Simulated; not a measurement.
# Rh3Pr, PBEsol: a self-consistent calculation at fixed positions

Program: an electronic-structure code (development build), plane waves with its own PAW datasets. The cell is a known structure type with other elements put in, at an estimated volume. It was generated, and needn't be a real material.

## Input

Lengths are in Å, energies in eV and positions fractional. Keys for the starting density, mixing and convergence are left out.

```yaml
crystal:
  lattice:
    - [0.0, 3.56698832, 3.56698832]
    - [3.56698832, 0.0, 3.56698832]
    - [3.56698832, 3.56698832, 0.0]
  atoms:
    - { symbol: Rh, position: [0.5, 0.5, 0.5] }
    - { symbol: Pr, position: [0.0, 0.0, 0.0] }
    - { symbol: Rh, position: [0.25, 0.25, 0.25] }
    - { symbol: Rh, position: [0.75, 0.75, 0.75] }
kpoints:
  mp_grid: { grid: [5, 5, 5], shift: [0.0, 0.0, 0.0] }
magnetization:
  spin_polarized: false
scf:
  occupations: { method: fermi_dirac, width: 0.0141 }
  lower_state_search: "off"
hamiltonian:
  pseudopotentials: { kind: paw }
  xc: pbesol
basis:
  ecutwfc: 420
```

## Result

- Free energy: -25855.4855 eV per cell, -6463.8714 eV per atom (its zero depends on the PAW datasets)
- Energy extrapolated to zero smearing: -25855.4827 eV per cell
- Valence electrons: 64
- k-points at the start of the run: 10
- Spin: not polarised

Electrons near each atom are the smooth valence density's integral over a sphere (radii in Å: Rh 1.40, Pr 1.40). The spheres may overlap, only waves up to 11 Å⁻¹ are summed, and the values aren't ionic charges.

| Atom | Electrons |
|---|---|
| Rh 1 | 15.78 |
| Pr 2 | 10.33 |
| Rh 3 | 15.89 |
| Rh 4 | 15.89 |

Long-wave Fourier components of the smooth valence density, as its integral over the cell times exp(-iG·r), in electrons:

| h k l | d, Å | Re | Im |
|---|---|---|---|
| 0 1 0 | 4.119 | -5.22 | 0.00 |
| 1 0 0 | 4.119 | -5.22 | 0.00 |
| 0 0 1 | 4.119 | -5.22 | 0.00 |
| 1 1 1 | 4.119 | -5.22 | 0.00 |
| 0 1 1 | 3.567 | -5.28 | 0.00 |
| 1 0 1 | 3.567 | -5.28 | 0.00 |
| 1 1 0 | 3.567 | -5.28 | 0.00 |
| 0 1 -1 | 2.522 | 31.2 | 0.00 |
| 1 0 -1 | 2.522 | 31.2 | 0.00 |
| 1 -1 0 | 2.522 | 31.2 | 0.00 |
| 1 2 1 | 2.522 | 31.2 | 0.00 |
| 2 1 1 | 2.522 | 31.2 | 0.00 |
| 1 1 2 | 2.522 | 31.2 | 0.00 |
| 0 2 1 | 2.151 | -4.48 | 0.00 |

This state isn't known to be the ground state.
